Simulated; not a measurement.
# Bi2O4HoBr, PBE: a self-consistent calculation at fixed positions

Program: an electronic-structure code (development build), plane waves with its own PAW datasets. The cell is strained, with displaced atoms. It was generated, and needn't be a real material.

## Input

Lengths are in Å, energies in eV and positions fractional. Keys for the starting density, mixing and convergence are left out.

```yaml
crystal:
  lattice:
    - [3.844435, -0.007048, 0.015679]
    - [-0.007048, 3.825579, 0.031454]
    - [0.037081, 0.074391, 9.069051]
  atoms:
    - { symbol: Bi, position: [0.499153, 0.507065, 0.710666] }
    - { symbol: Bi, position: [0.480992, 0.500073, 0.269531] }
    - { symbol: O, position: [0.508545, 0.006554, 0.866993] }
    - { symbol: O, position: [0.040892, 0.503227, 0.860114] }
    - { symbol: O, position: [0.455786, 0.979908, 0.148619] }
    - { symbol: O, position: [0.003655, 0.518917, 0.150887] }
    - { symbol: Ho, position: [0.993256, 0.005085, 0.02983] }
    - { symbol: Br, position: [0.004564, 0.028594, 0.478856] }
kpoints:
  mp_grid: { grid: [5, 5, 2], shift: [0.0, 0.0, 0.5] }
magnetization:
  spin_polarized: false
scf:
  occupations: { method: fermi_dirac }
  lower_state_search: "off"
hamiltonian:
  pseudopotentials: { kind: paw }
  xc: pbe
basis:
  ecutwfc: 420
```

## Result

- Free energy: -41165.8833 eV per cell, -5145.7354 eV per atom (its zero depends on the PAW datasets)
- Energy extrapolated to zero smearing: -41165.5578 eV per cell
- Valence electrons: 82
- k-points at the start of the run: 25
- Spin: not polarised

Electrons near each atom are the smooth valence density's integral over a sphere (radii in Å: Bi 1.40, O 0.95, Ho 1.40, Br 1.40). The spheres may overlap, only waves up to 11 Å⁻¹ are summed, and the values aren't ionic charges.

| Atom | Electrons |
|---|---|
| Bi 1 | 12.61 |
| Bi 2 | 12.85 |
| O 3 | 5.57 |
| O 4 | 5.59 |
| O 5 | 5.79 |
| O 6 | 5.78 |
| Ho 7 | 19.20 |
| Br 8 | 6.10 |

Long-wave Fourier components of the smooth valence density, as its integral over the cell times exp(-iG·r), in electrons:

| h k l | d, Å | Re | Im |
|---|---|---|---|
| 0 0 1 | 9.068 | 22.6 | -5.37 |
| 0 0 2 | 4.534 | -4.57 | -6.85 |
| 1 0 0 | 3.844 | 0.48 | -3.18 |
| 0 1 0 | 3.825 | 0.32 | 0.33 |
| 1 0 1 | 3.550 | 13.0 | -3.94 |
| 0 1 1 | 3.545 | 15.3 | -2.42 |
| 1 0 -1 | 3.529 | 15.6 | 2.66 |
| 0 1 -1 | 3.504 | 14.3 | 3.86 |
| 0 0 3 | 3.023 | 0.78 | -4.80 |
| 0 1 2 | 2.948 | 31.1 | -3.93 |
| 1 0 2 | 2.944 | 28.8 | -0.79 |
| 1 0 -2 | 2.920 | 28.4 | 4.64 |
| 0 1 -2 | 2.900 | 28.0 | 0.94 |
| 1 -1 0 | 2.717 | 12.2 | 2.45 |

This state isn't known to be the ground state.
